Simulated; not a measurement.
# Ag4Cd4, PBE: a self-consistent calculation at fixed positions

Program: an electronic-structure code (development build), plane waves with its own PAW datasets. The cell is strained, with displaced atoms. It was generated, and needn't be a real material.

## Input

Lengths are in Å, energies in eV and positions fractional. Keys for the starting density, mixing and convergence are left out.

```yaml
crystal:
  lattice:
    - [6.837765, 3.472828, 0.128559]
    - [0.029979, 6.885699, -0.014515]
    - [0.067908, -0.007258, 3.393629]
  atoms:
    - { symbol: Ag, position: [0.009599, 0.985862, 0.002498] }
    - { symbol: Ag, position: [0.996583, 0.503826, 0.005583] }
    - { symbol: Ag, position: [0.488854, 0.261823, 0.998047] }
    - { symbol: Ag, position: [0.499386, 0.750507, 0.981147] }
    - { symbol: Cd, position: [0.250622, 0.129706, 0.484452] }
    - { symbol: Cd, position: [0.250925, 0.612624, 0.46908] }
    - { symbol: Cd, position: [0.741404, 0.382243, 0.489887] }
    - { symbol: Cd, position: [0.743152, 0.887129, 0.513391] }
kpoints:
  mp_grid: { grid: [3, 3, 5], shift: [0.0, 0.5, 0.0] }
magnetization:
  spin_polarized: false
scf:
  occupations: { method: fermi_dirac }
  lower_state_search: "off"
hamiltonian:
  pseudopotentials: { kind: paw }
  xc: pbe
basis:
  ecutwfc: 420
```

## Result

- Free energy: -63380.4872 eV per cell, -7922.5609 eV per atom (its zero depends on the PAW datasets)
- Energy extrapolated to zero smearing: -63380.4539 eV per cell
- Valence electrons: 156
- k-points at the start of the run: 23
- Spin: not polarised

Electrons near each atom are the smooth valence density's integral over a sphere (radii in Å: Ag 1.40, Cd 1.40). The spheres may overlap, only waves up to 11 Å⁻¹ are summed, and the values aren't ionic charges.

| Atom | Electrons |
|---|---|
| Ag 1 | 17.99 |
| Ag 2 | 18.01 |
| Ag 3 | 18.05 |
| Ag 4 | 18.01 |
| Cd 5 | 18.71 |
| Cd 6 | 18.75 |
| Cd 7 | 18.70 |
| Cd 8 | 18.70 |

Long-wave Fourier components of the smooth valence density, as its integral over the cell times exp(-iG·r), in electrons:

| h k l | d, Å | Re | Im |
|---|---|---|---|
| 1 0 0 | 6.819 | -1.94 | -2.00 |
| 1 1 0 | 6.168 | -0.75 | 2.36 |
| 0 1 0 | 6.125 | -2.23 | 0.17 |
| 2 1 0 | 3.809 | 1.41 | 0.99 |
| 1 -1 0 | 3.778 | 2.83 | -1.33 |
| 1 2 0 | 3.443 | -3.09 | 1.01 |
| 2 0 0 | 3.409 | -3.35 | -1.58 |
| 0 0 1 | 3.392 | -2.92 | -2.84 |
| 1 0 1 | 3.086 | -2.71 | -3.99 |
| 2 2 0 | 3.084 | -1.75 | 0.63 |
| 0 2 0 | 3.062 | 4.55 | 3.61 |
| 0 1 -1 | 2.995 | 1.54 | 0.05 |
| 1 1 1 | 2.990 | 1.78 | -2.60 |
| 1 0 -1 | 2.989 | 5.68 | 0.64 |

This state isn't known to be the ground state.
